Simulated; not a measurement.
# WN, PBE: a self-consistent calculation at fixed positions

Program: an electronic-structure code (development build), plane waves with its own PAW datasets. The cell is a known structure type with other elements put in, at an estimated volume. It was generated, and needn't be a real material.

## Input

Lengths are in Å, energies in eV and positions fractional. Keys for the starting density, mixing and convergence are left out.

```yaml
crystal:
  lattice:
    - [0.0, 2.138147, 2.138147]
    - [2.138147, 0.0, 2.138147]
    - [2.138147, 2.138147, 0.0]
  atoms:
    - { symbol: W, position: [0.0, 0.0, 0.0] }
    - { symbol: "N", position: [0.5, 0.5, 0.5] }
kpoints:
  mp_grid: { grid: [7, 7, 7], shift: [0.0, 0.0, 0.0] }
magnetization:
  spin_polarized: false
scf:
  occupations: { method: tetrahedron }
  lower_state_search: "off"
hamiltonian:
  pseudopotentials: { kind: paw }
  xc: pbe
basis:
  ecutwfc: 420
```

## Result

- Free energy: -10768.0971 eV per cell, -5384.0486 eV per atom (its zero depends on the PAW datasets)
- Valence electrons: 19
- k-points at the start of the run: 20
- Spin: not polarised

Electrons near each atom are the smooth valence density's integral over a sphere (radii in Å: W 1.40, N 1.02). The spheres may overlap, only waves up to 11 Å⁻¹ are summed, and the values aren't ionic charges.

| Atom | Electrons |
|---|---|
| W 1 | 13.02 |
| N 2 | 5.24 |

Long-wave Fourier components of the smooth valence density, as its integral over the cell times exp(-iG·r), in electrons:

| h k l | d, Å | Re | Im |
|---|---|---|---|
| 0 0 1 | 2.469 | 2.89 | 0.00 |
| 0 1 0 | 2.469 | 2.89 | 0.00 |
| 1 0 0 | 2.469 | 2.89 | 0.00 |
| 1 1 1 | 2.469 | 2.89 | 0.00 |
| 0 1 1 | 2.138 | 6.78 | 0.00 |
| 1 0 1 | 2.138 | 6.78 | 0.00 |
| 1 1 0 | 2.138 | 6.78 | 0.00 |
| 0 1 -1 | 1.512 | 2.97 | 0.00 |
| 1 0 -1 | 1.512 | 2.97 | 0.00 |
| 1 1 2 | 1.512 | 2.97 | 0.00 |
| 1 2 1 | 1.512 | 2.97 | 0.00 |
| 1 -1 0 | 1.512 | 2.97 | 0.00 |
| 2 1 1 | 1.512 | 2.97 | 0.00 |
| 1 1 -1 | 1.289 | 0.31 | 0.00 |

This state isn't known to be the ground state.
